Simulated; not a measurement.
# B2Zn2I2Se4, r2SCAN: a self-consistent calculation at fixed positions

Program: an electronic-structure code (development build), plane waves with its own PAW datasets. The cell is a known structure type with other elements put in, at an estimated volume. It was generated, and needn't be a real material.

## Input

Lengths are in Å, energies in eV and positions fractional. Keys for the starting density, mixing and convergence are left out.

```yaml
crystal:
  lattice:
    - [0.0, 3.797918, 0.0]
    - [6.187471, -1.898959, 0.0]
    - [0.141833, 0.0, -9.233687]
  atoms:
    - { symbol: B, position: [0.28679, 0.57358, 0.31286] }
    - { symbol: B, position: [0.71321, 0.42642, 0.68714] }
    - { symbol: Zn, position: [0.0, 0.0, 0.5] }
    - { symbol: Zn, position: [0.0, 0.0, 0.0] }
    - { symbol: I, position: [0.36088, 0.72176, 0.9234] }
    - { symbol: I, position: [0.63912, 0.27824, 0.0766] }
    - { symbol: Se, position: [0.92128, 0.84256, 0.25835] }
    - { symbol: Se, position: [0.07872, 0.15744, 0.74165] }
    - { symbol: Se, position: [0.35803, 0.71606, 0.55798] }
    - { symbol: Se, position: [0.64197, 0.28394, 0.44202] }
kpoints:
  mp_grid: { grid: [5, 3, 2], shift: [0.0, 0.0, 0.0] }
magnetization:
  spin_polarized: false
scf:
  occupations: { method: fermi_dirac }
  lower_state_search: "off"
hamiltonian:
  pseudopotentials: { kind: paw }
  xc: r2scan
basis:
  ecutwfc: 500
```

## Result

- Free energy: -43927.8055 eV per cell, -4392.7806 eV per atom (its zero depends on the PAW datasets)
- Energy extrapolated to zero smearing: -43927.6924 eV per cell
- Valence electrons: 128
- k-points at the start of the run: 16
- Spin: not polarised

Electrons near each atom are the smooth valence density's integral over a sphere (radii in Å: B 1.15, Zn 1.40, I 1.40, Se 1.40). The spheres may overlap, only waves up to 11 Å⁻¹ are summed, and the values aren't ionic charges.

| Atom | Electrons |
|---|---|
| B 1 | 2.00 |
| B 2 | 2.00 |
| Zn 3 | 11.34 |
| Zn 4 | 11.36 |
| I 5 | 15.16 |
| I 6 | 15.16 |
| Se 7 | 14.91 |
| Se 8 | 14.91 |
| Se 9 | 14.89 |
| Se 10 | 14.89 |

Long-wave Fourier components of the smooth valence density, as its integral over the cell times exp(-iG·r), in electrons:

| h k l | d, Å | Re | Im |
|---|---|---|---|
| 0 0 1 | 9.234 | -3.93 | 0.00 |
| 0 1 0 | 6.187 | 21.8 | 0.00 |
| 0 1 1 | 5.177 | 4.25 | 0.00 |
| 0 1 -1 | 5.104 | -0.67 | 0.00 |
| 0 0 2 | 4.617 | 25.9 | 0.00 |
| 0 1 2 | 3.728 | -5.35 | 0.00 |
| 0 1 -2 | 3.673 | 7.31 | 0.00 |
| 1 0 0 | 3.631 | 8.72 | 0.00 |
| 1 -1 0 | 3.631 | 8.73 | 0.00 |
| 1 0 1 | 3.384 | 23.0 | 0.00 |
| 1 -1 -1 | 3.384 | 23.0 | 0.00 |
| 1 0 -1 | 3.374 | -22.6 | 0.00 |
| 1 -1 1 | 3.374 | -22.6 | 0.00 |
| 0 2 0 | 3.093 | -29.9 | 0.00 |

This state isn't known to be the ground state.
